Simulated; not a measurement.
# Mn3TeO6Ni5Yb, PBE: a self-consistent calculation at fixed positions

Program: an electronic-structure code (development build), plane waves with its own PAW datasets. The cell is a stack of two films. It was generated, and needn't be a real material.

## Input

Lengths are in Å, energies in eV and positions fractional. Keys for the starting density, mixing and convergence are left out.

```yaml
crystal:
  lattice:
    - [4.957135, -0.074044, -0.083773]
    - [-2.414443, -4.46468, 0.01834]
    - [-0.157118, 0.050993, 9.693458]
  atoms:
    - { symbol: Mn, position: [0.053201, 0.421767, 0.300504] }
    - { symbol: Mn, position: [0.678451, 0.749307, 0.057665] }
    - { symbol: Mn, position: [0.303407, 0.088747, 0.205168] }
    - { symbol: Te, position: [0.697937, 0.78821, 0.432123] }
    - { symbol: O, position: [0.557813, 0.945424, 0.302446] }
    - { symbol: O, position: [0.507017, 0.430111, 0.308735] }
    - { symbol: O, position: [0.20055, 0.303962, 0.050065] }
    - { symbol: O, position: [0.18843, 0.740313, 0.075569] }
    - { symbol: O, position: [0.754552, 0.27368, 0.042529] }
    - { symbol: O, position: [0.989169, 0.875765, 0.298649] }
    - { symbol: Ni, position: [0.256331, 0.277089, 0.851228] }
    - { symbol: Ni, position: [0.820524, 0.343955, 0.819713] }
    - { symbol: Ni, position: [0.813645, 0.852856, 0.838229] }
    - { symbol: Ni, position: [0.952726, 0.171423, 0.645482] }
    - { symbol: Ni, position: [0.656988, 0.509584, 0.638447] }
    - { symbol: Yb, position: [0.297981, 0.839655, 0.656237] }
kpoints:
  mp_grid: { grid: [4, 4, 2], shift: [0.5, 0.0, 0.5] }
magnetization:
  spin_polarized: false
scf:
  occupations: { method: fermi_dirac }
  lower_state_search: "off"
hamiltonian:
  pseudopotentials: { kind: paw }
  xc: pbe
basis:
  ecutwfc: 420
```

## Result

- Free energy: -65056.3490 eV per cell, -4066.0218 eV per atom (its zero depends on the PAW datasets)
- Energy extrapolated to zero smearing: -65055.8259 eV per cell
- Valence electrons: 211
- k-points at the start of the run: 16
- Spin: not polarised

Electrons near each atom are the smooth valence density's integral over a sphere (radii in Å: Mn 1.40, Te 1.40, O 0.95, Ni 1.38, Yb 1.40). The spheres may overlap, only waves up to 11 Å⁻¹ are summed, and the values aren't ionic charges.

| Atom | Electrons |
|---|---|
| Mn 1 | 13.85 |
| Mn 2 | 13.88 |
| Mn 3 | 15.75 |
| Te 4 | 15.12 |
| O 5 | 5.83 |
| O 6 | 5.72 |
| O 7 | 5.45 |
| O 8 | 5.41 |
| O 9 | 5.34 |
| O 10 | 5.86 |
| Ni 11 | 17.70 |
| Ni 12 | 17.82 |
| Ni 13 | 17.79 |
| Ni 14 | 17.79 |
| Ni 15 | 17.77 |
| Yb 16 | 22.04 |

Long-wave Fourier components of the smooth valence density, as its integral over the cell times exp(-iG·r), in electrons:

| h k l | d, Å | Re | Im |
|---|---|---|---|
| 0 0 1 | 9.689 | 2.30 | 29.7 |
| 0 0 2 | 4.845 | -40.3 | -6.71 |
| 0 1 0 | 4.500 | 3.78 | -2.18 |
| 1 0 0 | 4.394 | 9.89 | 16.4 |
| 1 -1 0 | 4.288 | 22.6 | 8.45 |
| 0 1 -1 | 4.097 | -10.1 | -10.7 |
| 0 1 1 | 4.066 | 9.27 | -16.8 |
| 1 0 -1 | 4.054 | 21.1 | -13.5 |
| 1 -1 -1 | 3.956 | 12.2 | -2.27 |
| 1 0 1 | 3.951 | -12.6 | 7.23 |
| 1 -1 1 | 3.887 | 8.45 | -0.60 |
| 0 1 -2 | 3.313 | -16.4 | 27.8 |
| 1 0 -2 | 3.311 | 4.58 | 3.19 |
| 0 1 2 | 3.281 | 7.23 | 13.1 |

This state isn't known to be the ground state.
